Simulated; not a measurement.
# Zn8I15, a composed functional: a self-consistent calculation at fixed positions

Program: an electronic-structure code (development build), plane waves with its own PAW datasets. The cell is a crystal's, with a point defect. It was generated, and needn't be a real material. It carries a charge of -1 e.

## Input

Lengths are in Å, energies in eV and positions fractional. Keys for the starting density, mixing and convergence are left out.

```yaml
crystal:
  lattice:
    - [8.748231, 0.193145, -0.209688]
    - [0.005932, 7.142701, 6.485011]
    - [-0.328605, -7.390183, 6.763569]
  atoms:
    - { symbol: Zn, position: [0.057367, 0.997535, 0.970744] }
    - { symbol: Zn, position: [0.474657, 0.99255, 0.986733] }
    - { symbol: Zn, position: [0.484884, 0.492196, 0.509371] }
    - { symbol: Zn, position: [0.278805, 0.762056, 0.248265] }
    - { symbol: Zn, position: [0.012328, 0.513942, 0.492775] }
    - { symbol: Zn, position: [0.740656, 0.741188, 0.228599] }
    - { symbol: Zn, position: [0.752571, 0.282679, 0.74089] }
    - { symbol: Zn, position: [0.248334, 0.251283, 0.752431] }
    - { symbol: I, position: [0.530431, 0.794441, 0.447004] }
    - { symbol: I, position: [0.237885, 0.054759, 0.206384] }
    - { symbol: I, position: [0.002315, 0.773685, 0.455709] }
    - { symbol: I, position: [0.992429, 0.292281, 0.967741] }
    - { symbol: I, position: [0.745477, 0.051379, 0.223044] }
    - { symbol: I, position: [0.772084, 0.555192, 0.722931] }
    - { symbol: I, position: [0.48004, 0.29575, 0.978104] }
    - { symbol: I, position: [0.22496, 0.568724, 0.720749] }
    - { symbol: I, position: [0.759845, 0.490703, 0.323409] }
    - { symbol: I, position: [0.495609, 0.693448, 0.044823] }
    - { symbol: I, position: [0.271749, 0.471367, 0.326503] }
    - { symbol: I, position: [0.225085, 0.97984, 0.767397] }
    - { symbol: I, position: [0.003475, 0.210232, 0.552833] }
    - { symbol: I, position: [0.740206, 0.923104, 0.763518] }
    - { symbol: I, position: [0.509271, 0.177263, 0.541544] }
kpoints:
  mp_grid: { grid: [2, 2, 2], shift: [0.5, 0.5, 0.5] }
magnetization:
  spin_polarized: false
scf:
  occupations: { method: fermi_dirac }
  lower_state_search: "off"
hamiltonian:
  pseudopotentials: { kind: paw }
  xc: { exchange: { b88: 0.45, pbe: 0.55 }, correlation: pbe }
total_charge: -1
basis:
  ecutwfc: 420
```

## Result

- Free energy: -139426.8318 eV per cell, -6062.0362 eV per atom (its zero depends on the PAW datasets)
- Energy extrapolated to zero smearing: -139426.6763 eV per cell
- Valence electrons: 352
- k-points at the start of the run: 4
- Spin: not polarised

Electrons near each atom are the smooth valence density's integral over a sphere (radii in Å: Zn 1.40, I 1.40). The spheres may overlap, only waves up to 11 Å⁻¹ are summed, and the values aren't ionic charges.

| Atom | Electrons |
|---|---|
| Zn 1 | 10.95 |
| Zn 2 | 10.80 |
| Zn 3 | 10.91 |
| Zn 4 | 10.89 |
| Zn 5 | 11.06 |
| Zn 6 | 10.93 |
| Zn 7 | 10.85 |
| Zn 8 | 10.90 |
| I 9 | 15.08 |
| I 10 | 15.06 |
| I 11 | 15.14 |
| I 12 | 15.07 |
| I 13 | 15.06 |
| I 14 | 15.10 |
| I 15 | 15.04 |
| I 16 | 15.08 |
| I 17 | 15.15 |
| I 18 | 15.06 |
| I 19 | 15.13 |
| I 20 | 15.15 |
| I 21 | 15.06 |
| I 22 | 15.04 |
| I 23 | 15.04 |

Long-wave Fourier components of the smooth valence density, as the integral over the cell of the density times exp(-iG·r), in electrons:

| h k l | d, Å | Re | Im |
|---|---|---|---|
| 0 0 1 | 9.959 | -23.4 | 7.68 |
| 0 1 0 | 9.606 | 0.46 | -5.83 |
| 1 0 0 | 8.734 | -12.7 | -5.33 |
| 0 1 -1 | 7.257 | 5.56 | -16.8 |
| 1 0 -1 | 6.790 | -17.5 | -24.9 |
| 0 1 1 | 6.615 | 77.7 | -15.1 |
| 1 -1 0 | 6.479 | 8.21 | 7.22 |
| 1 1 0 | 6.446 | -9.75 | -22.3 |
| 1 0 1 | 6.364 | -13.3 | 6.55 |
| 1 1 -1 | 5.706 | 10.5 | -20.2 |
| 1 -1 1 | 5.466 | 19.7 | 4.32 |
| 1 -1 -1 | 5.397 | 1.27 | 7.38 |
| 1 1 1 | 5.158 | 5.72 | -29.2 |
| 0 0 2 | 4.980 | -11.5 | 9.92 |

This state isn't known to be the ground state.
